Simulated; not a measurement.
# Rb4Ga28, r2SCAN: a self-consistent calculation at fixed positions

Program: an electronic-structure code (development build), plane waves with its own PAW datasets. The cell is a crystal's, with a point defect. It was generated, and needn't be a real material.

## Input

Lengths are in Å, energies in eV and positions fractional. Keys for the starting density, mixing and convergence are left out.

```yaml
crystal:
  lattice:
    - [9.96311, 5.945279, 0.073034]
    - [-3.280111, 5.874393, -0.015258]
    - [-3.236902, 1.957664, 9.445256]
  atoms:
    - { symbol: Rb, position: [0.072836, 0.708519, 0.576573] }
    - { symbol: Rb, position: [0.590299, 0.185514, 0.592686] }
    - { symbol: Rb, position: [0.40752, 0.765599, 0.419705] }
    - { symbol: Ga, position: [0.883141, 0.310901, 0.407439] }
    - { symbol: Ga, position: [0.100488, 0.708644, 0.953186] }
    - { symbol: Ga, position: [0.584875, 0.229343, 0.971681] }
    - { symbol: Ga, position: [0.084724, 0.321992, 0.966288] }
    - { symbol: Ga, position: [0.589981, 0.85265, 0.953256] }
    - { symbol: Ga, position: [0.298641, 0.5601, 0.92763] }
    - { symbol: Ga, position: [0.788155, 0.026194, 0.928222] }
    - { symbol: Ga, position: [0.409097, 0.749485, 0.042113] }
    - { symbol: Ga, position: [0.913627, 0.284347, 0.056837] }
    - { symbol: Ga, position: [0.204176, 0.994676, 0.048374] }
    - { symbol: Ga, position: [0.71729, 0.462469, 0.064224] }
    - { symbol: Ga, position: [0.403286, 0.164116, 0.040524] }
    - { symbol: Ga, position: [0.900568, 0.663832, 0.049793] }
    - { symbol: Ga, position: [0.229502, 0.3209, 0.364229] }
    - { symbol: Ga, position: [0.729792, 0.809647, 0.368417] }
    - { symbol: Ga, position: [0.271285, 0.17061, 0.606991] }
    - { symbol: Ga, position: [0.776148, 0.673432, 0.630499] }
    - { symbol: Rb, position: [0.102582, 0.699534, 0.222016] }
    - { symbol: Ga, position: [0.605213, 0.181076, 0.223833] }
    - { symbol: Ga, position: [0.11501, 0.115529, 0.239515] }
    - { symbol: Ga, position: [0.61099, 0.60304, 0.216596] }
    - { symbol: Ga, position: [0.389401, 0.413361, 0.21795] }
    - { symbol: Ga, position: [0.895799, 0.860706, 0.235324] }
    - { symbol: Ga, position: [0.39244, 0.830822, 0.746928] }
    - { symbol: Ga, position: [0.903412, 0.332821, 0.772659] }
    - { symbol: Ga, position: [0.109343, 0.115027, 0.79481] }
    - { symbol: Ga, position: [0.591529, 0.617568, 0.760604] }
    - { symbol: Ga, position: [0.394366, 0.395647, 0.766465] }
    - { symbol: Ga, position: [0.908713, 0.884954, 0.76552] }
kpoints:
  mp_grid: { grid: [2, 3, 2], shift: [0.5, 0.0, 0.5] }
magnetization:
  spin_polarized: false
scf:
  occupations: { method: fermi_dirac }
  lower_state_search: "off"
hamiltonian:
  pseudopotentials: { kind: paw }
  xc: r2scan
basis:
  ecutwfc: 500
```

## Result

- Free energy: -119234.6464 eV per cell, -3726.0827 eV per atom (its zero depends on the PAW datasets)
- Energy extrapolated to zero smearing: -119234.5228 eV per cell
- Valence electrons: 400
- k-points at the start of the run: 6
- Spin: not polarised

Electrons near each atom are the smooth valence density's integral over a sphere (radii in Å: Rb 1.40, Ga 1.40). The spheres may overlap, only waves up to 11 Å⁻¹ are summed, and the values aren't ionic charges.

| Atom | Electrons |
|---|---|
| Rb 1 | 7.45 |
| Rb 2 | 7.46 |
| Rb 3 | 7.48 |
| Ga 4 | 11.48 |
| Ga 5 | 12.22 |
| Ga 6 | 12.28 |
| Ga 7 | 12.34 |
| Ga 8 | 12.10 |
| Ga 9 | 12.25 |
| Ga 10 | 12.01 |
| Ga 11 | 12.28 |
| Ga 12 | 12.20 |
| Ga 13 | 12.29 |
| Ga 14 | 12.19 |
| Ga 15 | 12.12 |
| Ga 16 | 12.22 |
| Ga 17 | 12.17 |
| Ga 18 | 12.00 |
| Ga 19 | 11.98 |
| Ga 20 | 12.01 |
| Rb 21 | 7.81 |
| Ga 22 | 12.00 |
| Ga 23 | 12.07 |
| Ga 24 | 12.03 |
| Ga 25 | 11.99 |
| Ga 26 | 12.00 |
| Ga 27 | 12.02 |
| Ga 28 | 12.01 |
| Ga 29 | 12.01 |
| Ga 30 | 11.91 |
| Ga 31 | 11.96 |
| Ga 32 | 11.94 |

Long-wave Fourier components of the smooth valence density, as the integral over the cell of the density times exp(-iG·r), in electrons:

| h k l | d, Å | Re | Im |
|---|---|---|---|
| 1 0 0 | 11.391 | 0.23 | 3.56 |
| 0 0 1 | 9.464 | 93.9 | -0.02 |
| 1 0 -1 | 8.063 | -9.62 | -2.91 |
| 1 0 1 | 6.688 | 4.70 | -4.12 |
| 0 1 0 | 6.347 | -5.30 | -4.81 |
| 0 1 1 | 6.327 | -10.2 | 3.01 |
| 1 1 0 | 5.766 | -10.1 | -12.4 |
| 2 0 0 | 5.695 | -1.64 | 12.5 |
| 1 -1 -1 | 5.621 | -8.55 | 6.86 |
| 1 1 1 | 5.446 | 34.7 | 3.63 |
| 1 -1 0 | 5.346 | 42.1 | 0.81 |
| 2 0 -1 | 5.344 | 44.9 | -17.0 |
| 0 0 2 | 4.732 | -3.77 | -0.05 |
| 1 0 -2 | 4.694 | -0.21 | -16.3 |

This state isn't known to be the ground state.
